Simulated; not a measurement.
# O6W2B2, r2SCAN: a self-consistent calculation at fixed positions

Program: an electronic-structure code (development build), plane waves with its own PAW datasets. The cell is a known structure type with other elements put in, at an estimated volume. It was generated, and needn't be a real material.

## Input

Lengths are in Å, energies in eV and positions fractional. Keys for the starting density, mixing and convergence are left out.

```yaml
crystal:
  lattice:
    - [2.335674, 4.045506, 0.0]
    - [-2.335674, 4.045506, 0.0]
    - [0.0, -2.697, 4.982115]
  atoms:
    - { symbol: O, position: [0.95163, 0.25, 0.75] }
    - { symbol: O, position: [0.54837, 0.95163, 0.75] }
    - { symbol: O, position: [0.25, 0.54837, 0.75] }
    - { symbol: O, position: [0.04837, 0.75, 0.25] }
    - { symbol: O, position: [0.45163, 0.04837, 0.25] }
    - { symbol: O, position: [0.75, 0.45163, 0.25] }
    - { symbol: W, position: [0.0, 0.0, 0.0] }
    - { symbol: W, position: [0.5, 0.5, 0.5] }
    - { symbol: B, position: [0.25, 0.25, 0.75] }
    - { symbol: B, position: [0.75, 0.75, 0.25] }
kpoints:
  mp_grid: { grid: [5, 5, 4], shift: [0.0, 0.0, 0.5] }
magnetization:
  spin_polarized: false
scf:
  occupations: { method: cold, width: 0.0204 }
  lower_state_search: "off"
hamiltonian:
  pseudopotentials: { kind: paw }
  xc: r2scan
basis:
  ecutwfc: 500
```

## Result

- Free energy: -24520.0075 eV per cell, -2452.0008 eV per atom (its zero depends on the PAW datasets)
- Energy extrapolated to zero smearing: -24520.0075 eV per cell
- Valence electrons: 70
- k-points at the start of the run: 30
- Spin: not polarised

Electrons near each atom are the smooth valence density's integral over a sphere (radii in Å: O 0.95, W 1.40, B 1.15). The spheres may overlap, only waves up to 11 Å⁻¹ are summed, and the values aren't ionic charges.

| Atom | Electrons |
|---|---|
| O 1 | 5.98 |
| O 2 | 5.97 |
| O 3 | 5.98 |
| O 4 | 5.98 |
| O 5 | 5.97 |
| O 6 | 5.98 |
| W 7 | 12.84 |
| W 8 | 12.84 |
| B 9 | 5.11 |
| B 10 | 5.11 |

Long-wave Fourier components of the smooth valence density, as its integral over the cell times exp(-iG·r), in electrons:

| h k l | d, Å | Re | Im |
|---|---|---|---|
| 0 1 -1 | 3.558 | 10.4 | 0.00 |
| 1 0 -1 | 3.558 | 10.4 | 0.00 |
| 1 1 0 | 3.558 | 10.4 | 0.00 |
| 0 1 1 | 2.745 | 18.7 | 0.00 |
| 1 0 1 | 2.745 | 18.7 | 0.00 |
| 1 1 -2 | 2.745 | 18.7 | 0.00 |
| 0 0 2 | 2.491 | -13.3 | 0.00 |
| 1 2 -1 | 2.336 | 1.37 | 0.00 |
| 1 -1 0 | 2.336 | 1.37 | 0.00 |
| 2 1 -1 | 2.336 | 1.37 | 0.00 |
| 1 2 0 | 2.115 | -16.2 | 0.00 |
| 1 2 -2 | 2.115 | 16.2 | 0.00 |
| 1 -1 1 | 2.115 | -16.2 | 0.00 |
| 1 -1 -1 | 2.115 | 16.2 | 0.00 |

This state isn't known to be the ground state.
